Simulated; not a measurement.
# Sn2Pd6Y6, PBE: a self-consistent calculation at fixed positions

Program: an electronic-structure code (development build), plane waves with its own PAW datasets. The cell is a known structure type with other elements put in, then strained and with its atoms displaced. It was generated, and needn't be a real material.

## Input

Lengths are in Å, energies in eV and positions fractional. Keys for the starting density, mixing and convergence are left out.

```yaml
crystal:
  lattice:
    - [4.207943, 0.012461, 0.021598]
    - [2.0886, -5.163554, 0.000527]
    - [-0.068568, -0.026438, -13.304415]
  atoms:
    - { symbol: Sn, position: [0.951081, 0.031412, 0.008892] }
    - { symbol: Sn, position: [0.964628, 0.995674, 0.508121] }
    - { symbol: Pd, position: [0.750678, 0.622966, 0.760241] }
    - { symbol: Pd, position: [0.360536, 0.383498, 0.267748] }
    - { symbol: "Y", position: [0.014298, 0.001362, 0.745688] }
    - { symbol: "Y", position: [0.038788, 0.994898, 0.267886] }
    - { symbol: Pd, position: [0.504852, 0.925899, 0.895897] }
    - { symbol: Pd, position: [0.449348, 0.094227, 0.430757] }
    - { symbol: Pd, position: [0.464356, 0.158721, 0.112029] }
    - { symbol: Pd, position: [0.549055, 0.780998, 0.580475] }
    - { symbol: "Y", position: [0.306381, 0.438852, 0.899193] }
    - { symbol: "Y", position: [0.770786, 0.515092, 0.394024] }
    - { symbol: "Y", position: [0.686596, 0.592471, 0.089668] }
    - { symbol: "Y", position: [0.292089, 0.40756, 0.59127] }
kpoints:
  mp_grid: { grid: [5, 4, 2], shift: [0.0, 0.0, 0.5] }
magnetization:
  spin_polarized: false
scf:
  occupations: { method: fermi_dirac }
  lower_state_search: "off"
hamiltonian:
  pseudopotentials: { kind: paw }
  xc: pbe
basis:
  ecutwfc: 420
```

## Result

- Free energy: -76984.5347 eV per cell, -5498.8953 eV per atom (its zero depends on the PAW datasets)
- Energy extrapolated to zero smearing: -76984.3719 eV per cell
- Valence electrons: 202
- k-points at the start of the run: 20
- Spin: not polarised

Electrons near each atom are the smooth valence density's integral over a sphere (radii in Å: Sn 1.40, Pd 1.40, Y 1.40). The spheres may overlap, only waves up to 11 Å⁻¹ are summed, and the values aren't ionic charges.

| Atom | Electrons |
|---|---|
| Sn 1 | 12.65 |
| Sn 2 | 12.92 |
| Pd 3 | 17.52 |
| Pd 4 | 17.57 |
| Y 5 | 8.94 |
| Y 6 | 8.93 |
| Pd 7 | 17.64 |
| Pd 8 | 17.91 |
| Pd 9 | 17.68 |
| Pd 10 | 17.69 |
| Y 11 | 8.96 |
| Y 12 | 9.05 |
| Y 13 | 8.89 |
| Y 14 | 9.01 |

Long-wave Fourier components of the smooth valence density, as its integral over the cell times exp(-iG·r), in electrons:

| h k l | d, Å | Re | Im |
|---|---|---|---|
| 0 0 1 | 13.304 | -6.00 | 0.31 |
| 0 0 2 | 6.652 | 12.9 | 3.97 |
| 0 1 0 | 5.170 | 24.8 | -3.12 |
| 0 1 1 | 4.825 | -34.0 | -6.06 |
| 0 1 -1 | 4.812 | 39.1 | -5.84 |
| 0 0 3 | 4.435 | -11.8 | 0.62 |
| 0 1 2 | 4.090 | 33.9 | 3.27 |
| 0 1 -2 | 4.074 | 29.0 | -5.36 |
| 1 0 0 | 3.905 | -35.7 | 3.44 |
| 1 1 0 | 3.889 | -24.7 | 0.80 |
| 1 0 -1 | 3.759 | 15.2 | -5.27 |
| 1 1 -1 | 3.741 | -23.7 | 13.6 |
| 1 0 1 | 3.736 | -17.6 | 8.55 |
| 1 1 1 | 3.725 | 25.3 | -1.36 |

This state isn't known to be the ground state.
